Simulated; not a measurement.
# AlAs, r2SCAN: a self-consistent calculation at fixed positions

Program: an electronic-structure code (development build), plane waves with its own PAW datasets. The cell matches entry 9008830 of the Crystallography Open Database, at 1.050 times its volume per atom.

## Input

Lengths are in Å, energies in eV and positions fractional. Keys for the starting density, mixing and convergence are left out.

```yaml
crystal:
  lattice:
    - [0.0, 2.855708, 2.855708]
    - [2.855708, 0.0, 2.855708]
    - [2.855708, 2.855708, 0.0]
  atoms:
    - { symbol: Al, position: [0.0, 0.0, 0.0] }
    - { symbol: As, position: [0.25, 0.25, 0.25] }
kpoints:
  mp_grid: { grid: [6, 6, 6], shift: [0.0, 0.0, 0.0] }
magnetization:
  spin_polarized: false
scf:
  occupations: { method: fermi_dirac }
  lower_state_search: "off"
hamiltonian:
  pseudopotentials: { kind: paw }
  xc: r2scan
basis:
  ecutwfc: 500
```

## Result

- Free energy: -5406.2319 eV per cell, -2703.1159 eV per atom (its zero depends on the PAW datasets)
- Energy extrapolated to zero smearing: -5406.2319 eV per cell
- Valence electrons: 18
- k-points at the start of the run: 16
- Spin: not polarised

Electrons near each atom are the smooth valence density's integral over a sphere (radii in Å: Al 1.40, As 1.40). The spheres may overlap, only waves up to 11 Å⁻¹ are summed, and the values aren't ionic charges.

| Atom | Electrons |
|---|---|
| Al 1 | 2.14 |
| As 2 | 14.34 |

Long-wave Fourier components of the smooth valence density, as its integral over the cell times exp(-iG·r), in electrons:

| h k l | d, Å | Re | Im |
|---|---|---|---|
| 0 1 0 | 3.297 | 0.66 | -10.8 |
| 1 0 0 | 3.297 | 0.66 | -10.8 |
| 0 0 1 | 3.297 | 0.66 | -10.8 |
| 1 1 1 | 3.297 | 0.66 | 10.8 |
| 0 1 1 | 2.856 | -9.40 | 0.00 |
| 1 0 1 | 2.856 | -9.40 | 0.00 |
| 1 1 0 | 2.856 | -9.40 | 0.00 |
| 0 1 -1 | 2.019 | 7.07 | 0.00 |
| 1 0 -1 | 2.019 | 7.07 | 0.00 |
| 1 1 2 | 2.019 | 7.07 | 0.00 |
| 1 2 1 | 2.019 | 7.07 | 0.00 |
| 1 -1 0 | 2.019 | 7.07 | 0.00 |
| 2 1 1 | 2.019 | 7.07 | 0.00 |
| 0 2 1 | 1.722 | -0.20 | 5.95 |

This state isn't known to be the ground state.
